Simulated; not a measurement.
# Cd2Pr2, r2SCAN: a self-consistent calculation at fixed positions

Program: an electronic-structure code (development build), plane waves with its own PAW datasets. The cell is disordered. It was generated, and needn't be a real material.

## Input

Lengths are in Å, energies in eV and positions fractional. Keys for the starting density, mixing and convergence are left out.

```yaml
crystal:
  lattice:
    - [5.555237, 0.090482, -0.301559]
    - [-0.706302, 4.781871, -0.160514]
    - [0.193674, -0.061458, 4.617507]
  atoms:
    - { symbol: Cd, position: [0.955062, 0.286322, 0.519067] }
    - { symbol: Cd, position: [0.244346, 0.793561, 0.419395] }
    - { symbol: Pr, position: [0.843345, 0.790562, 0.931878] }
    - { symbol: Pr, position: [0.38973, 0.227406, 0.945273] }
kpoints:
  mp_grid: { grid: [3, 4, 4], shift: [0.0, 0.0, 0.5] }
magnetization:
  spin_polarized: false
scf:
  occupations: { method: gaussian, width: 0.0149 }
  lower_state_search: standard
hamiltonian:
  pseudopotentials: { kind: paw }
  xc: r2scan
basis:
  ecutwfc: 500
```

## Result

- Free energy: -30430.7216 eV per cell, -7607.6804 eV per atom (its zero depends on the PAW datasets)
- Energy extrapolated to zero smearing: -30430.7200 eV per cell
- Valence electrons: 66
- k-points at the start of the run: 24
- Spin: not polarised

Electrons near each atom are the smooth valence density's integral over a sphere (radii in Å: Cd 1.40, Pr 1.40). The spheres may overlap, only waves up to 11 Å⁻¹ are summed, and the values aren't ionic charges.

| Atom | Electrons |
|---|---|
| Cd 1 | 18.84 |
| Cd 2 | 18.85 |
| Pr 3 | 10.41 |
| Pr 4 | 10.39 |

Long-wave Fourier components of the smooth valence density, as the integral over the cell of the density times exp(-iG·r), in electrons:

| h k l | d, Å | Re | Im |
|---|---|---|---|
| 1 0 0 | 5.517 | 15.4 | -10.8 |
| 0 1 0 | 4.790 | 4.29 | -0.38 |
| 0 0 1 | 4.615 | -15.1 | 0.48 |
| 1 -1 0 | 3.872 | -11.5 | 0.06 |
| 1 0 -1 | 3.574 | -7.52 | 8.62 |
| 1 0 1 | 3.506 | -24.5 | 11.1 |
| 0 1 -1 | 3.417 | -5.91 | 2.81 |
| 1 1 0 | 3.406 | 5.88 | -8.89 |
| 0 1 1 | 3.236 | 9.91 | 0.14 |
| 1 -1 1 | 3.012 | 24.2 | -5.59 |
| 1 -1 -1 | 2.923 | 25.7 | -22.2 |
| 1 1 -1 | 2.809 | -15.5 | 30.5 |
| 2 0 0 | 2.759 | -2.93 | 15.2 |
| 1 1 1 | 2.676 | -19.6 | 12.7 |

This state isn't known to be the ground state. Spin polarisation was switched off, and a magnetic state may lie much lower.
